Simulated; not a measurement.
# NbF6Cs2, PBE: a self-consistent calculation at fixed positions

Program: an electronic-structure code (development build), plane waves with its own PAW datasets. The cell is a known structure type with other elements put in, then strained and with its atoms displaced. It was generated, and needn't be a real material.

## Input

Lengths are in Å, energies in eV and positions fractional. Keys for the starting density, mixing and convergence are left out.

```yaml
crystal:
  lattice:
    - [3.084214, 5.23306, -0.01014]
    - [-3.142488, 5.266704, -0.087686]
    - [0.06132, -0.044662, 4.788895]
  atoms:
    - { symbol: Nb, position: [0.005106, 0.003883, 0.987873] }
    - { symbol: F, position: [0.155656, 0.682787, 0.188634] }
    - { symbol: F, position: [0.179045, 0.139037, 0.198878] }
    - { symbol: F, position: [0.69521, 0.153792, 0.21486] }
    - { symbol: F, position: [0.864059, 0.302972, 0.796131] }
    - { symbol: F, position: [0.299874, 0.859127, 0.79304] }
    - { symbol: F, position: [0.852735, 0.846029, 0.777573] }
    - { symbol: Cs, position: [0.330765, 0.347239, 0.645454] }
    - { symbol: Cs, position: [0.668954, 0.648828, 0.336226] }
kpoints:
  mp_grid: { grid: [4, 4, 4], shift: [0.5, 0.0, 0.5] }
magnetization:
  spin_polarized: false
scf:
  occupations: { method: fermi_dirac }
  lower_state_search: "off"
hamiltonian:
  pseudopotentials: { kind: paw }
  xc: pbe
basis:
  ecutwfc: 420
```

## Result

- Free energy: -20753.0603 eV per cell, -2305.8956 eV per atom (its zero depends on the PAW datasets)
- Energy extrapolated to zero smearing: -20752.9407 eV per cell
- Valence electrons: 73
- k-points at the start of the run: 32
- Spin: not polarised

Electrons near each atom are the smooth valence density's integral over a sphere (radii in Å: Nb 1.40, F 0.96, Cs 1.40). The spheres may overlap, only waves up to 11 Å⁻¹ are summed, and the values aren't ionic charges.

| Atom | Electrons |
|---|---|
| Nb 1 | 12.65 |
| F 2 | 6.74 |
| F 3 | 6.78 |
| F 4 | 6.75 |
| F 5 | 6.78 |
| F 6 | 6.82 |
| F 7 | 6.77 |
| Cs 8 | 6.73 |
| Cs 9 | 6.72 |

Long-wave Fourier components of the smooth valence density, as its integral over the cell times exp(-iG·r), in electrons:

| h k l | d, Å | Re | Im |
|---|---|---|---|
| 0 1 0 | 5.380 | 13.9 | -0.50 |
| 1 0 0 | 5.330 | 14.6 | -1.58 |
| 1 1 0 | 5.249 | 14.1 | -0.59 |
| 0 0 1 | 4.787 | 13.7 | 0.64 |
| 0 1 -1 | 3.633 | 15.1 | -1.10 |
| 1 0 1 | 3.583 | 11.0 | 1.02 |
| 1 1 -1 | 3.570 | 9.79 | -2.07 |
| 1 0 -1 | 3.540 | 14.7 | -4.32 |
| 0 1 1 | 3.522 | 9.78 | 1.37 |
| 1 1 1 | 3.505 | 14.6 | -0.60 |
| 1 -1 0 | 3.112 | 3.04 | -1.21 |
| 1 2 0 | 3.064 | 2.38 | -1.37 |
| 2 1 0 | 3.037 | 2.43 | 0.38 |
| 0 2 0 | 2.690 | -8.61 | -1.05 |

This state isn't known to be the ground state.
